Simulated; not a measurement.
# N2C4H6, PBEsol: a self-consistent calculation at fixed positions

Program: an electronic-structure code (development build), plane waves with its own PAW datasets. The cell matches entry 2103497 of the Crystallography Open Database, at 0.981 times its volume per atom.

## Input

Lengths are in Å, energies in eV and positions fractional. Keys for the starting density, mixing and convergence are left out.

```yaml
crystal:
  lattice:
    - [3.074204, 2.624527, 0.0]
    - [3.074204, -2.624527, 0.0]
    - [0.0, 0.0, -7.837805]
  atoms:
    - { symbol: "N", position: [0.438, 0.562, 0.0974] }
    - { symbol: "N", position: [0.562, 0.438, 0.5974] }
    - { symbol: C, position: [0.0776, 0.9224, 0.8757] }
    - { symbol: C, position: [0.9224, 0.0776, 0.3757] }
    - { symbol: C, position: [0.2762, 0.7238, 0.0] }
    - { symbol: C, position: [0.7238, 0.2762, 0.5] }
    - { symbol: H, position: [0.896, 0.104, 0.92] }
    - { symbol: H, position: [0.104, 0.896, 0.42] }
    - { symbol: H, position: [0.236, 0.062, 0.799] }
    - { symbol: H, position: [0.764, 0.938, 0.299] }
    - { symbol: H, position: [0.938, 0.764, 0.799] }
    - { symbol: H, position: [0.062, 0.236, 0.299] }
kpoints:
  mp_grid: { grid: [5, 5, 3], shift: [0.5, 0.5, 0.0] }
magnetization:
  spin_polarized: false
scf:
  occupations: { method: cold, width: 0.1869 }
  lower_state_search: "off"
hamiltonian:
  pseudopotentials: { kind: paw }
  xc: pbesol
basis:
  ecutwfc: 420
```

## Result

- Free energy: -1836.7973 eV per cell, -153.0664 eV per atom (its zero depends on the PAW datasets)
- Energy extrapolated to zero smearing: -1836.7973 eV per cell
- Valence electrons: 32
- k-points at the start of the run: 18
- Spin: not polarised

Electrons near each atom are the smooth valence density's integral over a sphere (radii in Å: N 1.02, C 1.06, H 0.66). The spheres may overlap, only waves up to 11 Å⁻¹ are summed, and the values aren't ionic charges.

| Atom | Electrons |
|---|---|
| N 1 | 5.31 |
| N 2 | 5.31 |
| C 3 | 4.81 |
| C 4 | 4.81 |
| C 5 | 4.99 |
| C 6 | 4.99 |
| H 7 | 0.95 |
| H 8 | 0.95 |
| H 9 | 0.84 |
| H 10 | 0.84 |
| H 11 | 0.84 |
| H 12 | 0.84 |

Long-wave Fourier components of the smooth valence density, as its integral over the cell times exp(-iG·r), in electrons:

| h k l | d, Å | Re | Im |
|---|---|---|---|
| 0 1 0 | 3.992 | -0.48 | 0.00 |
| 1 0 0 | 3.992 | -0.48 | 0.00 |
| 0 0 2 | 3.919 | 6.63 | 1.20 |
| 0 1 1 | 3.557 | -0.63 | 8.77 |
| 0 1 -1 | 3.557 | 0.63 | 8.77 |
| 1 0 1 | 3.557 | 0.63 | -8.77 |
| 1 0 -1 | 3.557 | -0.63 | -8.77 |
| 1 1 0 | 3.074 | 17.1 | 0.00 |
| 0 1 2 | 2.797 | -3.13 | 11.1 |
| 0 1 -2 | 2.797 | -3.13 | -11.1 |
| 1 0 2 | 2.797 | -3.13 | 11.1 |
| 1 0 -2 | 2.797 | -3.13 | -11.1 |
| 1 -1 0 | 2.624 | 4.45 | 0.00 |
| 1 -1 1 | 2.489 | 5.75 | 2.54 |

This state isn't known to be the ground state.
